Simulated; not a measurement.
# La2Ga4, PBE: a self-consistent calculation at fixed positions

Program: an electronic-structure code (development build), plane waves with its own PAW datasets. The cell is a known structure type with other elements put in, then strained and with its atoms displaced. It was generated, and needn't be a real material.

## Input

Lengths are in Å, energies in eV and positions fractional. Keys for the starting density, mixing and convergence are left out.

```yaml
crystal:
  lattice:
    - [0.011497, 3.913108, 3.927632]
    - [4.005217, -0.033887, 3.973015]
    - [4.034872, 3.988146, -0.063542]
  atoms:
    - { symbol: La, position: [0.010838, 0.000169, 0.984429] }
    - { symbol: La, position: [0.26125, 0.245923, 0.242536] }
    - { symbol: Ga, position: [0.62903, 0.633519, 0.622152] }
    - { symbol: Ga, position: [0.123944, 0.620958, 0.625765] }
    - { symbol: Ga, position: [0.626808, 0.621654, 0.112248] }
    - { symbol: Ga, position: [0.623248, 0.131189, 0.628035] }
kpoints:
  mp_grid: { grid: [4, 4, 4], shift: [0.5, 0.5, 0.5] }
magnetization:
  spin_polarized: false
scf:
  occupations: { method: fermi_dirac }
  lower_state_search: "off"
hamiltonian:
  pseudopotentials: { kind: paw }
  xc: pbe
basis:
  ecutwfc: 420
```

## Result

- Free energy: -27635.7327 eV per cell, -4605.9554 eV per atom (its zero depends on the PAW datasets)
- Energy extrapolated to zero smearing: -27635.6778 eV per cell
- Valence electrons: 74
- k-points at the start of the run: 32
- Spin: not polarised

Electrons near each atom are the smooth valence density's integral over a sphere (radii in Å: La 1.40, Ga 1.40). The spheres may overlap, only waves up to 11 Å⁻¹ are summed, and the values aren't ionic charges.

| Atom | Electrons |
|---|---|
| La 1 | 8.33 |
| La 2 | 8.30 |
| Ga 3 | 12.03 |
| Ga 4 | 12.02 |
| Ga 5 | 12.01 |
| Ga 6 | 12.01 |

Long-wave Fourier components of the smooth valence density, as its integral over the cell times exp(-iG·r), in electrons:

| h k l | d, Å | Re | Im |
|---|---|---|---|
| 0 0 1 | 4.670 | -7.64 | 9.97 |
| 0 1 0 | 4.624 | -8.65 | 8.34 |
| 1 1 1 | 4.571 | -7.58 | -9.39 |
| 1 0 0 | 4.553 | -8.87 | 8.41 |
| 0 1 1 | 4.014 | -0.61 | 0.11 |
| 1 1 0 | 3.981 | -0.77 | -0.13 |
| 1 0 1 | 3.966 | -0.89 | 0.30 |
| 0 1 -1 | 2.849 | 7.09 | -0.11 |
| 1 1 2 | 2.836 | 7.14 | -0.88 |
| 1 0 -1 | 2.833 | 7.00 | -0.43 |
| 1 2 1 | 2.821 | 7.00 | 3.39 |
| 1 -1 0 | 2.807 | 6.90 | -0.88 |
| 2 1 1 | 2.772 | 6.73 | 0.45 |
| 0 1 2 | 2.432 | 12.0 | 15.7 |

This state isn't known to be the ground state.
